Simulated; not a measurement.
# H4Ti2Fe2, PBE: a self-consistent calculation at fixed positions

Program: an electronic-structure code (development build), plane waves with its own PAW datasets. The cell is strained, with displaced atoms. It was generated, and needn't be a real material.

## Input

Lengths are in Å, energies in eV and positions fractional. Keys for the starting density, mixing and convergence are left out.

```yaml
crystal:
  lattice:
    - [4.574566, -0.008212, 0.070038]
    - [-0.568282, 4.488819, -0.064174]
    - [0.042175, -0.033813, 2.699227]
  atoms:
    - { symbol: H, position: [0.993566, 0.00061, 0.99153] }
    - { symbol: Ti, position: [0.275314, 0.233654, 0.496743] }
    - { symbol: Ti, position: [0.721352, 0.772312, 0.48531] }
    - { symbol: H, position: [0.493799, 0.000262, 0.990481] }
    - { symbol: H, position: [0.997318, 0.496134, 0.503717] }
    - { symbol: H, position: [0.497483, 0.501449, 0.992781] }
    - { symbol: Fe, position: [0.206109, 0.731826, 0.001148] }
    - { symbol: Fe, position: [0.807418, 0.264842, 0.995864] }
kpoints:
  mp_grid: { grid: [4, 4, 7], shift: [0.5, 0.0, 0.5] }
magnetization:
  spin_polarized: false
scf:
  occupations: { method: fermi_dirac }
  lower_state_search: "off"
hamiltonian:
  pseudopotentials: { kind: paw }
  xc: pbe
basis:
  ecutwfc: 420
```

## Result

- Free energy: -14025.5607 eV per cell, -1753.1951 eV per atom (its zero depends on the PAW datasets)
- Energy extrapolated to zero smearing: -14025.4745 eV per cell
- Valence electrons: 60
- k-points at the start of the run: 56
- Spin: not polarised

Electrons near each atom are the smooth valence density's integral over a sphere (radii in Å: H 0.66, Ti 1.40, Fe 1.40). The spheres may overlap, only waves up to 11 Å⁻¹ are summed, and the values aren't ionic charges.

| Atom | Electrons |
|---|---|
| H 1 | 0.82 |
| Ti 2 | 11.49 |
| Ti 3 | 11.47 |
| H 4 | 0.77 |
| H 5 | 0.75 |
| H 6 | 0.74 |
| Fe 7 | 16.50 |
| Fe 8 | 16.54 |

Long-wave Fourier components of the smooth valence density, as its integral over the cell times exp(-iG·r), in electrons:

| h k l | d, Å | Re | Im |
|---|---|---|---|
| 1 0 0 | 4.536 | 5.40 | -0.40 |
| 0 1 0 | 4.487 | -0.53 | -0.09 |
| 1 -1 0 | 3.414 | -8.58 | 1.78 |
| 1 1 0 | 3.005 | 6.34 | -0.59 |
| 0 0 1 | 2.698 | 9.36 | -0.45 |
| 1 0 1 | 2.347 | 7.11 | -0.06 |
| 0 1 -1 | 2.338 | -3.12 | 0.13 |
| 1 0 -1 | 2.291 | 6.75 | -0.39 |
| 0 1 1 | 2.287 | -1.61 | -0.04 |
| 2 0 0 | 2.268 | -23.7 | 1.20 |
| 0 2 0 | 2.243 | -27.0 | 0.03 |
| 1 -1 1 | 2.159 | -26.7 | -0.06 |
| 2 -1 0 | 2.136 | -13.6 | 0.75 |
| 1 -2 0 | 2.121 | 2.12 | 0.31 |

This state isn't known to be the ground state.
